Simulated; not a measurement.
# Ag2Sb2Ba2, PBE: a self-consistent calculation at fixed positions

Program: an electronic-structure code (development build), plane waves with its own PAW datasets. The cell is disordered. It was generated, and needn't be a real material.

## Input

Lengths are in Å, energies in eV and positions fractional. Keys for the starting density, mixing and convergence are left out.

```yaml
crystal:
  lattice:
    - [5.313517, -0.360056, -0.299435]
    - [0.922108, 7.252156, 0.643229]
    - [-0.222037, 0.656283, 5.136104]
  atoms:
    - { symbol: Ag, position: [0.325575, 0.742263, 0.151906] }
    - { symbol: Ag, position: [0.221279, 0.129993, 0.847443] }
    - { symbol: Sb, position: [0.091738, 0.72993, 0.630444] }
    - { symbol: Sb, position: [0.102392, 0.320938, 0.278369] }
    - { symbol: Ba, position: [0.632056, 0.056331, 0.424301] }
    - { symbol: Ba, position: [0.624985, 0.468186, 0.81365] }
kpoints:
  mp_grid: { grid: [4, 3, 4], shift: [0.0, 0.5, 0.0] }
magnetization:
  spin_polarized: false
scf:
  occupations: { method: fermi_dirac }
  lower_state_search: "off"
hamiltonian:
  pseudopotentials: { kind: paw }
  xc: pbe
basis:
  ecutwfc: 420
```

## Result

- Free energy: -40051.1005 eV per cell, -6675.1834 eV per atom (its zero depends on the PAW datasets)
- Energy extrapolated to zero smearing: -40051.0540 eV per cell
- Valence electrons: 88
- k-points at the start of the run: 26
- Spin: not polarised

Electrons near each atom are the smooth valence density's integral over a sphere (radii in Å: Ag 1.40, Sb 1.40, Ba 1.40). The spheres may overlap, only waves up to 11 Å⁻¹ are summed, and the values aren't ionic charges.

| Atom | Electrons |
|---|---|
| Ag 1 | 17.98 |
| Ag 2 | 17.99 |
| Sb 3 | 13.12 |
| Sb 4 | 13.11 |
| Ba 5 | 7.42 |
| Ba 6 | 7.41 |

Long-wave Fourier components of the smooth valence density, as the integral over the cell of the density times exp(-iG·r), in electrons:

| h k l | d, Å | Re | Im |
|---|---|---|---|
| 0 1 0 | 7.159 | 3.30 | 1.64 |
| 1 0 0 | 5.287 | 6.52 | -35.5 |
| 0 0 1 | 5.034 | 4.98 | -0.11 |
| 0 1 1 | 4.607 | 3.77 | 3.15 |
| 1 1 0 | 4.420 | 2.28 | -11.8 |
| 1 -1 0 | 4.104 | -7.09 | -0.27 |
| 1 0 -1 | 3.888 | -6.01 | -16.8 |
| 0 1 -1 | 3.757 | -2.44 | -7.74 |
| 1 -1 -1 | 3.583 | -23.5 | -17.2 |
| 0 2 0 | 3.579 | -23.6 | -11.2 |
| 1 0 1 | 3.444 | -9.96 | -7.84 |
| 1 1 1 | 3.374 | 1.20 | -20.5 |
| 1 1 -1 | 3.271 | 6.40 | -17.1 |
| 0 2 1 | 3.265 | 14.2 | 6.16 |

This state isn't known to be the ground state.
